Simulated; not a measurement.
# Mn3ZnN, r2SCANh: a self-consistent calculation at fixed positions

Program: an electronic-structure code (development build), plane waves with its own PAW datasets. The cell is strained, with displaced atoms. It was generated, and needn't be a real material.

## Input

Lengths are in Å, energies in eV and positions fractional. Keys for the starting density, mixing and convergence are left out.

```yaml
crystal:
  lattice:
    - [3.969567, 0.015443, -0.023197]
    - [0.015443, 3.93895, 0.013003]
    - [-0.023197, 0.013003, 3.850513]
  atoms:
    - { symbol: Mn, position: [0.967875, 0.478262, 0.533616], spin: 4.5 }
    - { symbol: Mn, position: [0.485082, 0.993037, 0.525081], spin: 4.5 }
    - { symbol: Mn, position: [0.535919, 0.500862, 0.982937], spin: 4.5 }
    - { symbol: Zn, position: [0.953708, 0.029925, 0.997499] }
    - { symbol: "N", position: [0.503341, 0.522554, 0.506055] }
kpoints:
  mp_grid: { grid: [3, 3, 3], shift: [0, 0, 0] }
magnetization:
  spin_polarized: true
scf:
  occupations: { method: fermi_dirac }
hamiltonian:
  pseudopotentials: { kind: paw }
  xc: r2scanh
basis:
  ecutwfc: 500
```

## Result

The hybrid ran on the mesh above. Its free energy and density were then corrected to a 5×5×5 mesh, by adding the change that an r2SCAN run showed between the two meshes.

- Free energy: -15420.6228 eV per cell, -3084.1246 eV per atom (its zero depends on the PAW datasets)
- Valence electrons: 62
- k-points at the start of the run: 14
- Spin: collinear
- Total spin moment of the cell: about 3.4 μB

Electrons near each atom are the smooth valence density's integral over a sphere (radii in Å: Mn 1.40, Zn 1.40, N 1.02). The spheres may overlap, only waves up to 11 Å⁻¹ are summed, and the values aren't ionic charges. The spin moments are the program's own, from other spheres that don't overlap.

| Atom | Electrons | Spin moment, μB |
|---|---|---|
| Mn 1 | 14.88 | 3.17 |
| Mn 2 | 14.84 | 3.21 |
| Mn 3 | 15.03 | -3.08 |
| Zn 4 | 11.58 | -0.04 |
| N 5 | 5.31 | -0.04 |

Long-wave Fourier components of the smooth valence density, as its integral over the cell times exp(-iG·r), in electrons:

| h k l | d, Å | Re | Im |
|---|---|---|---|
| 1 0 0 | 3.969 | -6.52 | 6.85 |
| 0 1 0 | 3.939 | -6.23 | -2.28 |
| 0 0 1 | 3.850 | -5.77 | 5.92 |
| 1 1 0 | 2.807 | 1.70 | -6.71 |
| 1 -1 0 | 2.785 | 0.22 | 0.83 |
| 1 0 -1 | 2.780 | 2.19 | 3.97 |
| 0 1 1 | 2.763 | 1.31 | -2.60 |
| 1 0 1 | 2.747 | 1.04 | 2.85 |
| 0 1 -1 | 2.744 | 0.87 | 0.50 |
| 1 1 -1 | 2.272 | 27.6 | 5.02 |
| 1 -1 -1 | 2.271 | 28.1 | 4.06 |
| 1 1 1 | 2.264 | 29.6 | 1.24 |
| 1 -1 1 | 2.243 | 28.4 | 0.05 |
| 2 0 0 | 1.985 | 28.4 | 4.50 |

This state isn't known to be the ground state.
